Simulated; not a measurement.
# Pt, a composed functional: a self-consistent calculation at fixed positions

Program: an electronic-structure code (development build), plane waves with its own PAW datasets. The cell is a known structure type with other elements put in, then strained and with its atoms displaced. It was generated, and needn't be a real material.

## Input

Lengths are in Å, energies in eV and positions fractional. Keys for the starting density, mixing and convergence are left out.

```yaml
crystal:
  lattice:
    - [-1.7255, 1.576255, 1.308662]
    - [1.655118, -1.624734, 1.28206]
    - [1.718894, 1.618129, -1.367542]
  atoms:
    - { symbol: Pt, position: [0.078639, 0.028711, 0.079047] }
kpoints:
  mp_grid: { grid: [6, 5, 5], shift: [0, 0, 0] }
magnetization:
  spin_polarized: false
scf:
  occupations: { method: fermi_dirac, width: 0.061 }
hamiltonian:
  pseudopotentials: { kind: paw }
  xc:
    exchange: pbe
    correlation: pbe
    exx: { coeff: 0.199, omega: 0.243 }
basis:
  ecutwfc: 420
```

## Result

The hybrid ran on the mesh above. Its free energy and density were then corrected to a 9×9×8 mesh, by adding the change that a PBE run showed between the two meshes.

- Free energy: -12524.5105 eV per cell, -12524.5105 eV per atom (its zero depends on the PAW datasets)
- Valence electrons: 18
- k-points at the start of the run: 76
- Spin: not polarised

Electrons near each atom are the smooth valence density's integral over a sphere (radii in Å: Pt 1.40). The spheres may overlap, only waves up to 11 Å⁻¹ are summed, and the values aren't ionic charges.

| Atom | Electrons |
|---|---|
| Pt 1 | 17.39 |

Long-wave Fourier components of the smooth valence density, as its integral over the cell times exp(-iG·r), in electrons:

| h k l | d, Å | Re | Im |
|---|---|---|---|
| 1 -1 0 | 2.324 | 7.66 | -2.48 |
| 0 0 1 | 2.312 | 7.00 | -3.80 |
| 1 0 -1 | 2.106 | 6.96 | 0.02 |
| 0 1 -1 | 2.048 | 6.32 | 2.07 |
| 0 1 0 | 2.002 | 6.28 | -1.15 |
| 1 0 0 | 1.974 | 5.48 | -2.95 |
| 1 -1 -1 | 1.685 | 4.43 | 0.82 |
| 1 -1 1 | 1.596 | 2.72 | -2.85 |
| 1 0 -2 | 1.326 | 1.95 | 1.06 |
| 2 -1 -1 | 1.310 | 2.03 | -0.65 |
| 1 1 -1 | 1.293 | 2.05 | -0.37 |
| 0 1 -2 | 1.289 | 1.37 | 1.45 |
| 1 -2 0 | 1.278 | 1.92 | -0.26 |
| 1 -2 1 | 1.268 | 1.50 | -1.10 |

This state isn't known to be the ground state.
